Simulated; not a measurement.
# SbSn, a composed functional: a self-consistent calculation at fixed positions

Program: an electronic-structure code (development build), plane waves with its own PAW datasets. The cell is a known structure type with other elements put in, then strained and with its atoms displaced. It was generated, and needn't be a real material.

## Input

Lengths are in Å, energies in eV and positions fractional. Keys for the starting density, mixing and convergence are left out.

```yaml
crystal:
  lattice:
    - [-0.046425, 3.346634, 3.275437]
    - [3.336202, -0.038328, 3.26734]
    - [3.314197, 3.316532, -0.016324]
  atoms:
    - { symbol: Sb, position: [0.238275, 0.23607, 0.25349] }
    - { symbol: Sn, position: [0.96303, 0.001993, 0.05788] }
kpoints:
  mp_grid: { grid: [5, 5, 5], shift: [0.0, 0.5, 0.0] }
magnetization:
  spin_polarized: false
scf:
  occupations: { method: fermi_dirac, width: 0.0149 }
  lower_state_search: "off"
hamiltonian:
  pseudopotentials: { kind: paw }
  xc: { exchange: { pbe: 0.67, b88: 0.33 }, correlation: pbesol }
basis:
  ecutwfc: 420
```

## Result

- Free energy: -12540.8056 eV per cell, -6270.4028 eV per atom (its zero depends on the PAW datasets)
- Energy extrapolated to zero smearing: -12540.8047 eV per cell
- Valence electrons: 29
- k-points at the start of the run: 63
- Spin: not polarised

Electrons near each atom are the smooth valence density's integral over a sphere (radii in Å: Sb 1.40, Sn 1.40). The spheres may overlap, only waves up to 11 Å⁻¹ are summed, and the values aren't ionic charges.

| Atom | Electrons |
|---|---|
| Sb 1 | 13.16 |
| Sn 2 | 12.26 |

Long-wave Fourier components of the smooth valence density, as its integral over the cell times exp(-iG·r), in electrons:

| h k l | d, Å | Re | Im |
|---|---|---|---|
| 1 0 0 | 3.872 | 10.3 | -8.38 |
| 0 1 0 | 3.860 | 10.7 | -10.7 |
| 0 0 1 | 3.827 | 8.85 | -14.0 |
| 1 1 1 | 3.802 | 8.12 | 9.06 |
| 1 0 1 | 3.350 | -0.84 | -1.65 |
| 0 1 1 | 3.348 | -1.38 | -3.89 |
| 1 1 0 | 3.280 | -0.85 | 0.38 |
| 1 -1 0 | 2.393 | 13.5 | 1.48 |
| 1 0 -1 | 2.352 | 12.3 | 4.27 |
| 0 1 -1 | 2.347 | 13.0 | 2.97 |
| 1 1 2 | 2.344 | 12.5 | -2.28 |
| 2 1 1 | 2.341 | 13.2 | 2.04 |
| 1 2 1 | 2.334 | 13.0 | 0.58 |
| 1 -1 -1 | 2.030 | 4.31 | 8.97 |

This state isn't known to be the ground state.
